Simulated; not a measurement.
# Ga, PBE: a self-consistent calculation at fixed positions

Program: an electronic-structure code (development build), plane waves with its own PAW datasets. The cell is a known structure type with other elements put in, then strained and with its atoms displaced. It was generated, and needn't be a real material.

## Input

Lengths are in Å, energies in eV and positions fractional. Keys for the starting density, mixing and convergence are left out.

```yaml
crystal:
  lattice:
    - [-1.855497, 1.889537, 1.971137]
    - [1.82691, -1.827275, 1.880289]
    - [1.911672, 1.88345, -1.908875]
  atoms:
    - { symbol: Ga, position: [0.933026, 0.008139, 0.962851] }
kpoints:
  mp_grid: { grid: [7, 7, 7], shift: [0.5, 0.0, 0.5] }
magnetization:
  spin_polarized: false
scf:
  occupations: { method: fermi_dirac }
  lower_state_search: "off"
hamiltonian:
  pseudopotentials: { kind: paw }
  xc: pbe
basis:
  ecutwfc: 420
```

## Result

- Free energy: -3782.7463 eV per cell, -3782.7463 eV per atom (its zero depends on the PAW datasets)
- Energy extrapolated to zero smearing: -3782.7378 eV per cell
- Valence electrons: 13
- k-points at the start of the run: 172
- Spin: not polarised

Electrons near each atom are the smooth valence density's integral over a sphere (radii in Å: Ga 1.40). The spheres may overlap, only waves up to 11 Å⁻¹ are summed, and the values aren't ionic charges.

| Atom | Electrons |
|---|---|
| Ga 1 | 11.58 |

Long-wave Fourier components of the smooth valence density, as its integral over the cell times exp(-iG·r), in electrons:

| h k l | d, Å | Re | Im |
|---|---|---|---|
| 1 0 0 | 2.739 | 7.82 | 3.50 |
| 1 0 -1 | 2.703 | 8.35 | 1.58 |
| 0 0 1 | 2.695 | 8.25 | 1.96 |
| 0 1 0 | 2.660 | 8.41 | -0.43 |
| 0 1 -1 | 2.650 | 8.06 | -2.36 |
| 1 -1 0 | 2.615 | 7.41 | 3.79 |
| 1 1 -1 | 1.925 | 6.69 | 0.92 |
| 1 -1 1 | 1.885 | 5.06 | 4.31 |
| 1 -1 -1 | 1.869 | 6.41 | 1.56 |
| 2 0 -1 | 1.576 | 4.66 | 3.25 |
| 1 1 0 | 1.575 | 5.29 | 2.05 |
| 1 0 1 | 1.571 | 4.49 | 3.45 |
| 1 1 -2 | 1.557 | 5.58 | -0.54 |
| 0 1 1 | 1.551 | 5.50 | 1.01 |

This state isn't known to be the ground state.
